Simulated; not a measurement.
# Ga2Na2Sb4K4, PBEsol: a self-consistent calculation at fixed positions

Program: an electronic-structure code (development build), plane waves with its own PAW datasets. The cell is a known structure type with other elements put in, at an estimated volume, with no exact symmetry. It was generated, and needn't be a real material.

## Input

Lengths are in Å, energies in eV and positions fractional. Keys for the starting density, mixing and convergence are left out.

```yaml
crystal:
  lattice:
    - [-0.12560232, 0.15313273, 6.67155161]
    - [7.13071632, 0.00338837, -0.12976235]
    - [3.63187169, 7.74068097, -3.22733251]
  atoms:
    - { symbol: Ga, position: [0.765274, 0.47579, 0.022006] }
    - { symbol: Ga, position: [0.221494, 0.500004, 0.00904] }
    - { symbol: Na, position: [0.260402, 0.985546, 0.016166] }
    - { symbol: Na, position: [0.771331, 0.996765, 0.989637] }
    - { symbol: Sb, position: [0.606554, 0.616824, 0.184073] }
    - { symbol: Sb, position: [0.417373, 0.378067, 0.809508] }
    - { symbol: Sb, position: [0.897568, 0.786938, 0.817046] }
    - { symbol: Sb, position: [0.067282, 0.21952, 0.151096] }
    - { symbol: K, position: [0.826516, 0.446176, 0.641255] }
    - { symbol: K, position: [0.195916, 0.587419, 0.363628] }
    - { symbol: K, position: [0.68114, 0.077677, 0.345068] }
    - { symbol: K, position: [0.338002, 0.925337, 0.640338] }
kpoints:
  mp_grid: { grid: [3, 3, 3], shift: [0.0, 0.5, 0.0] }
magnetization:
  spin_polarized: false
scf:
  occupations: { method: fermi_dirac }
hamiltonian:
  pseudopotentials: { kind: paw }
  xc: pbesol
basis:
  ecutwfc: 420
```

## Result

- Free energy: -42138.0517 eV per cell, -3511.5043 eV per atom (its zero depends on the PAW datasets)
- Energy extrapolated to zero smearing: -42138.0443 eV per cell
- Valence electrons: 140
- k-points at the start of the run: 14
- Spin: not polarised

Electrons near each atom are the smooth valence density's integral over a sphere (radii in Å: Ga 1.40, Na 1.40, Sb 1.40, K 1.40). The spheres may overlap, only waves up to 11 Å⁻¹ are summed, and the values aren't ionic charges.

| Atom | Electrons |
|---|---|
| Ga 1 | 12.27 |
| Ga 2 | 12.17 |
| Na 3 | 8.36 |
| Na 4 | 8.41 |
| Sb 5 | 13.23 |
| Sb 6 | 13.16 |
| Sb 7 | 13.29 |
| Sb 8 | 13.46 |
| K 9 | 7.86 |
| K 10 | 7.83 |
| K 11 | 7.83 |
| K 12 | 7.83 |

Long-wave Fourier components of the smooth valence density, as the integral over the cell of the density times exp(-iG·r), in electrons:

| h k l | d, Å | Re | Im |
|---|---|---|---|
| 0 0 1 | 7.809 | 45.4 | -1.25 |
| 0 1 1 | 6.489 | -17.5 | -2.28 |
| 0 1 0 | 6.479 | -21.2 | 0.00 |
| 1 0 0 | 6.231 | 3.37 | 4.25 |
| 1 0 -1 | 6.031 | 5.43 | 2.74 |
| 1 -1 -1 | 4.960 | -3.81 | -1.31 |
| 1 1 0 | 4.780 | -2.14 | -1.26 |
| 1 -1 0 | 4.249 | 13.0 | 0.29 |
| 0 1 2 | 4.208 | -5.35 | 0.94 |
| 0 1 -1 | 4.200 | -3.61 | -5.18 |
| 1 0 1 | 4.195 | 7.70 | 0.42 |
| 1 1 1 | 4.140 | -22.7 | -5.48 |
| 1 -1 -2 | 4.127 | -20.6 | 2.37 |
| 1 1 -1 | 4.017 | 18.6 | 0.73 |

This state isn't known to be the ground state.
